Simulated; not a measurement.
# Ba2Ti2O6, r2SCAN: a self-consistent calculation at fixed positions

Program: an electronic-structure code (development build), plane waves with its own PAW datasets. The cell matches entry 2100859 of the Crystallography Open Database, at 1.031 times its volume per atom.

## Input

Lengths are in Å, energies in eV and positions fractional. Keys for the starting density, mixing and convergence are left out.

```yaml
crystal:
  lattice:
    - [4.04051154, 0.0, 4.05889679]
    - [0.0, 4.04051154, 0.0]
    - [4.04051154, 0.0, -4.05889679]
  atoms:
    - { symbol: Ba, position: [0.0, 0.0, 0.0] }
    - { symbol: Ba, position: [0.5, 0.0, 0.5] }
    - { symbol: Ti, position: [0.495, 0.5, 0.005] }
    - { symbol: Ti, position: [0.995, 0.5, 0.505] }
    - { symbol: O, position: [0.2595, 0.5, 0.2405] }
    - { symbol: O, position: [0.7595, 0.5, 0.7405] }
    - { symbol: O, position: [0.0085, 0.0, 0.4915] }
    - { symbol: O, position: [0.5085, 0.0, 0.9915] }
    - { symbol: O, position: [0.2585, 0.5, 0.7415] }
    - { symbol: O, position: [0.7585, 0.5, 0.2415] }
kpoints:
  mp_grid: { grid: [3, 5, 3], shift: [0.5, 0.0, 0.5] }
magnetization:
  spin_polarized: true
scf:
  occupations: { method: gaussian, width: 0.0284 }
hamiltonian:
  pseudopotentials: { kind: paw }
  xc: r2scan
basis:
  ecutwfc: 500
```

## Result

- Free energy: -20367.5328 eV per cell, -2036.7533 eV per atom (its zero depends on the PAW datasets)
- Energy extrapolated to zero smearing: -20367.5328 eV per cell
- Valence electrons: 80
- k-points at the start of the run: 12
- Spin: collinear, with every site's spin moment under 0.01 μB

Electrons near each atom are the smooth valence density's integral over a sphere (radii in Å: Ba 1.40, Ti 1.40, O 0.95). The spheres may overlap, only waves up to 11 Å⁻¹ are summed, and the values aren't ionic charges.

| Atom | Electrons |
|---|---|
| Ba 1 | 7.41 |
| Ba 2 | 7.41 |
| Ti 3 | 11.51 |
| Ti 4 | 11.51 |
| O 5 | 5.73 |
| O 6 | 5.73 |
| O 7 | 5.72 |
| O 8 | 5.72 |
| O 9 | 5.72 |
| O 10 | 5.72 |

Long-wave Fourier components of the smooth valence density, as its integral over the cell times exp(-iG·r), in electrons:

| h k l | d, Å | Re | Im |
|---|---|---|---|
| 1 0 -1 | 4.059 | -17.0 | -0.14 |
| 0 1 0 | 4.040 | -17.0 | 0.00 |
| 1 0 1 | 4.040 | -17.0 | 0.00 |
| 0 0 2 | 2.864 | 11.2 | -1.96 |
| 1 1 -1 | 2.864 | 11.2 | 1.96 |
| 1 -1 -1 | 2.864 | 11.2 | 1.96 |
| 2 0 0 | 2.864 | 11.2 | 1.96 |
| 1 1 1 | 2.857 | 11.1 | 0.00 |
| 1 -1 1 | 2.857 | 11.1 | 0.00 |
| 0 1 2 | 2.336 | 14.4 | 3.21 |
| 0 1 -2 | 2.336 | 14.4 | -3.21 |
| 2 1 0 | 2.336 | 14.4 | -3.21 |
| 2 -1 0 | 2.336 | 14.4 | -3.21 |
| 2 0 -2 | 2.029 | 29.8 | -2.95 |

This state isn't known to be the ground state.
